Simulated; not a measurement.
# Na4HgP2, HSE06: a self-consistent calculation at fixed positions

Program: an electronic-structure code (development build), plane waves with its own PAW datasets. The cell is strained, with displaced atoms. It was generated, and needn't be a real material.

## Input

Lengths are in Å, energies in eV and positions fractional. Keys for the starting density, mixing and convergence are left out.

```yaml
crystal:
  lattice:
    - [4.829778, -0.000204, -0.057852]
    - [-2.415065, 4.218538, 0.018436]
    - [-0.09787, -2.832803, 8.300129]
  atoms:
    - { symbol: Na, position: [0.151818, 0.385524, 0.629803] }
    - { symbol: Na, position: [0.794493, 0.594273, 0.356118] }
    - { symbol: Hg, position: [0.990033, 0.977686, 0.988337] }
    - { symbol: P, position: [0.091625, 0.181341, 0.295629] }
    - { symbol: P, position: [0.86594, 0.847352, 0.728411] }
    - { symbol: Na, position: [0.367984, 0.732598, 0.171613] }
    - { symbol: Na, position: [0.564333, 0.192636, 0.785894] }
kpoints:
  mp_grid: { grid: [3, 3, 1], shift: [0, 0, 0] }
magnetization:
  spin_polarized: false
scf:
  occupations: { method: fermi_dirac, width: 0.0423 }
hamiltonian:
  pseudopotentials: { kind: paw }
  xc: hse06
basis:
  ecutwfc: 420
```

## Result

The hybrid ran on the mesh above. Its free energy and density were then corrected to a 5×5×2 mesh, by adding the change that a PBE run showed between the two meshes.

- Free energy: -21277.2823 eV per cell, -3039.6118 eV per atom (its zero depends on the PAW datasets)
- Valence electrons: 66
- k-points at the start of the run: 5
- Spin: not polarised

Electrons near each atom are the smooth valence density's integral over a sphere (radii in Å: Na 1.40, Hg 1.40, P 1.39). The spheres may overlap, only waves up to 11 Å⁻¹ are summed, and the values aren't ionic charges.

| Atom | Electrons |
|---|---|
| Na 1 | 8.33 |
| Na 2 | 8.33 |
| Hg 3 | 18.85 |
| P 4 | 4.42 |
| P 5 | 4.79 |
| Na 6 | 8.29 |
| Na 7 | 8.35 |

Long-wave Fourier components of the smooth valence density, as its integral over the cell times exp(-iG·r), in electrons:

| h k l | d, Å | Re | Im |
|---|---|---|---|
| 0 0 1 | 8.291 | 11.5 | 1.74 |
| 0 1 -1 | 4.162 | 7.80 | -0.36 |
| 0 0 2 | 4.146 | -3.72 | 0.02 |
| 1 -1 0 | 4.145 | 14.1 | 0.65 |
| 1 0 0 | 4.117 | 14.5 | 0.11 |
| 1 0 -1 | 3.999 | 7.55 | -1.04 |
| 0 1 0 | 3.989 | 8.10 | 1.53 |
| 1 -1 1 | 3.950 | 9.63 | -1.09 |
| 1 -1 -1 | 3.505 | 7.02 | -0.31 |
| 0 1 -2 | 3.499 | 9.63 | -0.27 |
| 1 0 1 | 3.438 | 4.49 | -1.06 |
| 1 0 -2 | 3.242 | 34.2 | -2.10 |
| 0 1 1 | 3.210 | 34.7 | 9.67 |
| 1 -1 2 | 3.177 | 34.6 | 6.31 |

This state isn't known to be the ground state.
